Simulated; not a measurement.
# Pd10As2, a composed functional: a self-consistent calculation at fixed positions

Program: an electronic-structure code (development build), plane waves with its own PAW datasets. The cell is strained, with displaced atoms. It was generated, and needn't be a real material.

## Input

Lengths are in Å, energies in eV and positions fractional. Keys for the starting density, mixing and convergence are left out.

```yaml
crystal:
  lattice:
    - [2.77254, 3.904941, -0.002764]
    - [2.773757, -3.905808, -0.008508]
    - [1.339928, -0.006384, -8.425272]
  atoms:
    - { symbol: Pd, position: [0.770423, 0.224208, 0.500045] }
    - { symbol: As, position: [0.766393, 0.817372, 0.710149] }
    - { symbol: As, position: [0.235553, 0.244049, 0.286243] }
    - { symbol: Pd, position: [0.256716, 0.263381, 0.989398] }
    - { symbol: Pd, position: [0.737349, 0.756699, 0.010399] }
    - { symbol: Pd, position: [0.103495, 0.861381, 0.508252] }
    - { symbol: Pd, position: [0.798855, 0.260212, 0.823967] }
    - { symbol: Pd, position: [0.694438, 0.172452, 0.177896] }
    - { symbol: Pd, position: [0.273863, 0.839353, 0.82165] }
    - { symbol: Pd, position: [0.220602, 0.764692, 0.172083] }
    - { symbol: Pd, position: [0.311077, 0.366005, 0.646993] }
    - { symbol: Pd, position: [0.593605, 0.681077, 0.344214] }
kpoints:
  mp_grid: { grid: [4, 4, 2], shift: [0.0, 0.0, 0.0] }
magnetization:
  spin_polarized: false
scf:
  occupations: { method: methfessel_paxton, width: 0.0279 }
  lower_state_search: "off"
hamiltonian:
  pseudopotentials: { kind: paw }
  xc: { exchange: { slater: 0.39, pbe: 0.61 }, correlation: pbesol }
basis:
  ecutwfc: 420
```

## Result

- Free energy: -78746.7371 eV per cell, -6562.2281 eV per atom (its zero depends on the PAW datasets)
- Energy extrapolated to zero smearing: -78746.7366 eV per cell
- Valence electrons: 210
- k-points at the start of the run: 20
- Spin: not polarised

Electrons near each atom are the smooth valence density's integral over a sphere (radii in Å: Pd 1.40, As 1.40). The spheres may overlap, only waves up to 11 Å⁻¹ are summed, and the values aren't ionic charges.

| Atom | Electrons |
|---|---|
| Pd 1 | 17.31 |
| As 2 | 14.60 |
| As 3 | 14.45 |
| Pd 4 | 17.40 |
| Pd 5 | 17.40 |
| Pd 6 | 17.57 |
| Pd 7 | 17.44 |
| Pd 8 | 17.51 |
| Pd 9 | 17.40 |
| Pd 10 | 17.49 |
| Pd 11 | 17.32 |
| Pd 12 | 17.47 |

Long-wave Fourier components of the smooth valence density, as the integral over the cell of the density times exp(-iG·r), in electrons:

| h k l | d, Å | Re | Im |
|---|---|---|---|
| 0 0 1 | 8.422 | 3.98 | 0.51 |
| 0 1 0 | 4.484 | 15.8 | -2.50 |
| 1 0 0 | 4.484 | -3.68 | -1.01 |
| 0 0 2 | 4.211 | -7.78 | -2.92 |
| 0 1 1 | 4.192 | 3.68 | 3.40 |
| 1 0 1 | 4.189 | -8.80 | 7.30 |
| 1 -1 0 | 3.905 | 9.20 | 4.50 |
| 1 0 -1 | 3.761 | -1.92 | -12.7 |
| 0 1 -1 | 3.759 | 0.69 | 1.44 |
| 1 -1 -1 | 3.545 | -3.76 | 1.54 |
| 1 -1 1 | 3.541 | -2.92 | 2.80 |
| 0 1 2 | 3.293 | -0.88 | -3.55 |
| 1 0 2 | 3.289 | 7.46 | 2.64 |
| 1 0 -2 | 2.889 | 17.7 | 8.12 |

This state isn't known to be the ground state.
